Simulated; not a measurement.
# PCuO, a composed functional: a self-consistent calculation at fixed positions

Program: an electronic-structure code (development build), plane waves with its own PAW datasets. The cell is a known structure type with other elements put in, at an estimated volume. It was generated, and needn't be a real material.

## Input

Lengths are in Å, energies in eV and positions fractional. Keys for the starting density, mixing and convergence are left out.

```yaml
crystal:
  lattice:
    - [1.718435, 2.976417, 0.0]
    - [-1.718435, 2.976417, 0.0]
    - [0.0, 0.0, 5.572815]
  atoms:
    - { symbol: P, position: [0.3333, 0.3334, 0.226] }
    - { symbol: Cu, position: [0.3333, 0.3334, 0.631] }
    - { symbol: O, position: [0.0, 0.0, 0.0] }
kpoints:
  mp_grid: { grid: [6, 6, 3], shift: [0.0, 0.0, 0.0] }
magnetization:
  spin_polarized: false
scf:
  occupations: { method: fermi_dirac }
  lower_state_search: "off"
hamiltonian:
  pseudopotentials: { kind: paw }
  xc:
    exchange: { pbe: { weight: 1.0, kappa: 0.788, mu: 0.1852 } }
    correlation: pbesol
basis:
  ecutwfc: 420
```

## Result

- Free energy: -7928.9364 eV per cell, -2642.9788 eV per atom (its zero depends on the PAW datasets)
- Energy extrapolated to zero smearing: -7928.9163 eV per cell
- Valence electrons: 30
- k-points at the start of the run: 34
- Spin: not polarised

Electrons near each atom are the smooth valence density's integral over a sphere (radii in Å: P 1.39, Cu 1.40, O 0.95). The spheres may overlap, only waves up to 11 Å⁻¹ are summed, and the values aren't ionic charges.

| Atom | Electrons |
|---|---|
| P 1 | 3.91 |
| Cu 2 | 18.06 |
| O 3 | 5.32 |

Long-wave Fourier components of the smooth valence density, as its integral over the cell times exp(-iG·r), in electrons:

| h k l | d, Å | Re | Im |
|---|---|---|---|
| 0 0 1 | 5.573 | -5.79 | 9.17 |
| 1 0 0 | 2.976 | -3.66 | -13.9 |
| 1 1 0 | 2.976 | -3.66 | 13.9 |
| 0 1 0 | 2.976 | -3.67 | -13.9 |
| 0 0 2 | 2.786 | 2.03 | -14.3 |
| 1 0 1 | 2.625 | 16.2 | 3.54 |
| 1 0 -1 | 2.625 | 0.90 | 12.3 |
| 1 1 1 | 2.625 | 0.90 | -12.3 |
| 1 1 -1 | 2.625 | 16.2 | -3.54 |
| 0 1 1 | 2.625 | 16.2 | 3.54 |
| 0 1 -1 | 2.625 | 0.91 | 12.3 |
| 1 0 2 | 2.034 | -6.57 | 6.78 |
| 1 0 -2 | 2.034 | 13.6 | -4.80 |
| 1 1 2 | 2.034 | 13.6 | 4.80 |

This state isn't known to be the ground state.
